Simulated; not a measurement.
# Lu4Ni4O8, a composed functional: a self-consistent calculation at fixed positions

Program: an electronic-structure code (development build), plane waves with its own PAW datasets. The cell is a known structure type with other elements put in, at an estimated volume. It was generated, and needn't be a real material.

## Input

Lengths are in Å, energies in eV and positions fractional. Keys for the starting density, mixing and convergence are left out.

```yaml
crystal:
  lattice:
    - [5.898322, 0.0, 0.0]
    - [0.0, 5.309404, 0.0]
    - [0.0, 0.0, 6.380626]
  atoms:
    - { symbol: Lu, position: [0.0105, 0.25, 0.1648] }
    - { symbol: Lu, position: [0.4895, 0.75, 0.6648] }
    - { symbol: Lu, position: [0.5105, 0.25, 0.3352] }
    - { symbol: Lu, position: [0.9895, 0.75, 0.8352] }
    - { symbol: Ni, position: [0.1816, 0.25, 0.6824] }
    - { symbol: Ni, position: [0.3184, 0.75, 0.1824] }
    - { symbol: Ni, position: [0.6816, 0.25, 0.8176] }
    - { symbol: Ni, position: [0.8184, 0.75, 0.3176] }
    - { symbol: O, position: [0.358, 0.084, 0.964] }
    - { symbol: O, position: [0.142, 0.916, 0.464] }
    - { symbol: O, position: [0.858, 0.416, 0.536] }
    - { symbol: O, position: [0.642, 0.584, 0.036] }
    - { symbol: O, position: [0.642, 0.916, 0.036] }
    - { symbol: O, position: [0.858, 0.084, 0.536] }
    - { symbol: O, position: [0.142, 0.584, 0.464] }
    - { symbol: O, position: [0.358, 0.416, 0.964] }
kpoints:
  mp_grid: { grid: [3, 4, 3], shift: [0.0, 0.0, 0.5] }
magnetization:
  spin_polarized: false
scf:
  occupations: { method: fermi_dirac }
  lower_state_search: "off"
hamiltonian:
  pseudopotentials: { kind: paw }
  xc: { exchange: { rpw86: 0.43, pbe: 0.57 }, correlation: pbe }
basis:
  ecutwfc: 420
```

## Result

- Free energy: -87000.0459 eV per cell, -5437.5029 eV per atom (its zero depends on the PAW datasets)
- Energy extrapolated to zero smearing: -86999.8620 eV per cell
- Valence electrons: 220
- k-points at the start of the run: 12
- Spin: not polarised

Electrons near each atom are the smooth valence density's integral over a sphere (radii in Å: Lu 1.40, Ni 1.38, O 0.95). The spheres may overlap, only waves up to 11 Å⁻¹ are summed, and the values aren't ionic charges.

| Atom | Electrons |
|---|---|
| Lu 1 | 22.79 |
| Lu 2 | 22.79 |
| Lu 3 | 22.79 |
| Lu 4 | 22.79 |
| Ni 5 | 17.46 |
| Ni 6 | 17.46 |
| Ni 7 | 17.46 |
| Ni 8 | 17.46 |
| O 9 | 5.53 |
| O 10 | 5.53 |
| O 11 | 5.53 |
| O 12 | 5.53 |
| O 13 | 5.53 |
| O 14 | 5.53 |
| O 15 | 5.53 |
| O 16 | 5.53 |

Long-wave Fourier components of the smooth valence density, as its integral over the cell times exp(-iG·r), in electrons:

| h k l | d, Å | Re | Im |
|---|---|---|---|
| 1 0 1 | 4.331 | 5.45 | 0.00 |
| 1 0 -1 | 4.331 | 5.45 | 0.00 |
| 0 1 1 | 4.081 | -7.78 | 0.00 |
| 0 1 -1 | 4.081 | 7.78 | 0.00 |
| 1 1 1 | 3.356 | 4.84 | 0.00 |
| 1 1 -1 | 3.356 | 4.84 | 0.00 |
| 1 -1 1 | 3.356 | -4.84 | 0.00 |
| 1 -1 -1 | 3.356 | -4.84 | 0.00 |
| 0 0 2 | 3.190 | -38.2 | 0.00 |
| 2 0 0 | 2.949 | 24.4 | 0.00 |
| 1 0 2 | 2.806 | -28.5 | 0.00 |
| 1 0 -2 | 2.806 | 28.5 | 0.00 |
| 2 0 1 | 2.677 | 21.0 | 0.00 |
| 2 0 -1 | 2.677 | -21.0 | 0.00 |

This state isn't known to be the ground state.
